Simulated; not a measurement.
# HoN2H6, r2SCAN0: a self-consistent calculation at fixed positions

Program: an electronic-structure code (development build), plane waves with its own PAW datasets. The system is an isolated atom, molecule or cluster in a periodic box.

## Input

Lengths are in Å, energies in eV and positions fractional. Keys for the starting density, mixing and convergence are left out.

```yaml
crystal:
  lattice:
    - [12.757057, 0.0, 0.0]
    - [0.0, 12.757057, 0.0]
    - [0.0, 0.0, 12.757057]
  atoms:
    - { symbol: Ho, position: [0.5, 0.5, 0.5] }
    - { symbol: "N", position: [0.665264324, 0.5, 0.614648906] }
    - { symbol: H, position: [0.64639551, 0.5, 0.692346324] }
    - { symbol: H, position: [0.710174146, 0.435398926, 0.600410574] }
    - { symbol: H, position: [0.710174146, 0.564601074, 0.600410574] }
    - { symbol: "N", position: [0.334735676, 0.5, 0.614648906] }
    - { symbol: H, position: [0.35360449, 0.5, 0.692346324] }
    - { symbol: H, position: [0.289825854, 0.564601074, 0.600410574] }
    - { symbol: H, position: [0.289825854, 0.435398926, 0.600410574] }
kpoints:
  mp_grid: { grid: [1, 1, 1], shift: [0, 0, 0] }
magnetization:
  spin_polarized: false
scf:
  occupations: { method: gaussian, width: 0.0212 }
hamiltonian:
  pseudopotentials: { kind: paw }
  xc: r2scan0
basis:
  ecutwfc: 500
```

## Result

- Free energy: -12186.9590 eV per cell, -1354.1066 eV per atom (its zero depends on the PAW datasets)
- Valence electrons: 37
- Spin: not polarised

Electrons near each atom are the smooth valence density's integral over a sphere (radii in Å: Ho 1.40, N 1.02, H 0.66). The spheres may overlap, only waves up to 11 Å⁻¹ are summed, and the values aren't ionic charges.

| Atom | Electrons |
|---|---|
| Ho 1 | 18.81 |
| N 2 | 5.50 |
| H 3 | 0.95 |
| H 4 | 0.95 |
| H 5 | 0.95 |
| N 6 | 5.50 |
| H 7 | 0.95 |
| H 8 | 0.95 |
| H 9 | 0.95 |

Long-wave Fourier components of the smooth valence density, as its integral over the cell times exp(-iG·r), in electrons:

| h k l | d, Å | Re | Im |
|---|---|---|---|
| 0 0 1 | 12.757 | -31.4 | 10.2 |
| 0 1 0 | 12.757 | -35.4 | 0.00 |
| 1 0 0 | 12.757 | -27.6 | 0.00 |
| 0 1 1 | 9.021 | 30.1 | -9.82 |
| 0 1 -1 | 9.021 | 30.1 | 9.82 |
| 1 0 1 | 9.021 | 24.6 | -4.69 |
| 1 0 -1 | 9.021 | 24.6 | 4.69 |
| 1 1 0 | 9.021 | 26.5 | 0.00 |
| 1 -1 0 | 9.021 | 26.5 | 0.00 |
| 1 1 1 | 7.365 | -23.7 | 4.55 |
| 1 1 -1 | 7.365 | -23.7 | -4.55 |
| 1 -1 1 | 7.365 | -23.7 | 4.55 |
| 1 -1 -1 | 7.365 | -23.7 | -4.55 |
| 0 0 2 | 6.378 | 19.4 | -13.4 |

This state isn't known to be the ground state.
